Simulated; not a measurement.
# Te6Ta3TbO4BrBi2, PBE: a self-consistent calculation at fixed positions

Program: an electronic-structure code (development build), plane waves with its own PAW datasets. The cell is a stack of two films. It was generated, and needn't be a real material.

## Input

Lengths are in Å, energies in eV and positions fractional. Keys for the starting density, mixing and convergence are left out.

```yaml
crystal:
  lattice:
    - [3.691252, 0.021062, 0.000388]
    - [-0.051833, -9.06347, -0.042052]
    - [0.001192, 0.052452, 11.364578]
  atoms:
    - { symbol: Te, position: [0.787304, 0.555653, 0.497278] }
    - { symbol: Te, position: [0.780365, 0.174927, 0.513851] }
    - { symbol: Ta, position: [0.821606, 0.359561, 0.089927] }
    - { symbol: Ta, position: [0.318543, 0.650111, 0.333016] }
    - { symbol: Te, position: [0.291426, 0.343792, 0.272377] }
    - { symbol: Te, position: [0.781415, 0.665708, 0.165816] }
    - { symbol: Ta, position: [0.781825, 0.867418, 0.490739] }
    - { symbol: Te, position: [0.771682, 0.067697, 0.095134] }
    - { symbol: Te, position: [0.241549, 0.9413, 0.327864] }
    - { symbol: Tb, position: [0.446444, 0.186341, 0.717558] }
    - { symbol: O, position: [0.916904, 0.01105, 0.694949] }
    - { symbol: O, position: [0.417928, 0.028107, 0.881572] }
    - { symbol: O, position: [0.936305, 0.342635, 0.700711] }
    - { symbol: O, position: [0.44617, 0.334972, 0.884173] }
    - { symbol: Br, position: [0.365181, 0.662138, 0.713959] }
    - { symbol: Bi, position: [0.900375, 0.907028, 0.875765] }
    - { symbol: Bi, position: [0.929904, 0.454809, 0.887674] }
kpoints:
  mp_grid: { grid: [5, 2, 2], shift: [0.5, 0.5, 0.5] }
magnetization:
  spin_polarized: false
scf:
  occupations: { method: fermi_dirac }
  lower_state_search: "off"
hamiltonian:
  pseudopotentials: { kind: paw }
  xc: pbe
basis:
  ecutwfc: 420
```

## Result

- Free energy: -111458.4281 eV per cell, -6556.3781 eV per atom (its zero depends on the PAW datasets)
- Energy extrapolated to zero smearing: -111457.9282 eV per cell
- Valence electrons: 215
- k-points at the start of the run: 10
- Spin: not polarised

Electrons near each atom are the smooth valence density's integral over a sphere (radii in Å: Te 1.40, Ta 1.40, Tb 1.40, O 0.95, Br 1.40, Bi 1.40). The spheres may overlap, only waves up to 11 Å⁻¹ are summed, and the values aren't ionic charges.

| Atom | Electrons |
|---|---|
| Te 1 | 14.19 |
| Te 2 | 14.18 |
| Ta 3 | 11.28 |
| Ta 4 | 11.37 |
| Te 5 | 14.18 |
| Te 6 | 14.32 |
| Ta 7 | 11.06 |
| Te 8 | 14.15 |
| Te 9 | 14.31 |
| Tb 10 | 17.05 |
| O 11 | 5.57 |
| O 12 | 5.68 |
| O 13 | 5.56 |
| O 14 | 5.68 |
| Br 15 | 6.04 |
| Bi 16 | 12.84 |
| Bi 17 | 13.05 |

Long-wave Fourier components of the smooth valence density, as its integral over the cell times exp(-iG·r), in electrons:

| h k l | d, Å | Re | Im |
|---|---|---|---|
| 0 0 1 | 11.364 | -6.91 | -4.89 |
| 0 1 0 | 9.063 | 5.07 | -17.8 |
| 0 1 -1 | 7.118 | -24.4 | -22.5 |
| 0 1 1 | 7.054 | 18.9 | 1.78 |
| 0 0 2 | 5.682 | -11.3 | 9.08 |
| 0 1 -2 | 4.834 | 18.8 | 4.18 |
| 0 1 2 | 4.794 | -15.1 | 6.42 |
| 0 2 0 | 4.531 | 9.60 | -0.95 |
| 0 2 -1 | 4.223 | 10.9 | 15.7 |
| 0 2 1 | 4.196 | 11.7 | 18.3 |
| 0 0 3 | 3.788 | -19.7 | -3.93 |
| 1 0 0 | 3.691 | 8.70 | 31.9 |
| 0 2 -2 | 3.559 | 47.9 | -22.9 |
| 0 2 2 | 3.527 | -16.4 | 16.6 |

This state isn't known to be the ground state.
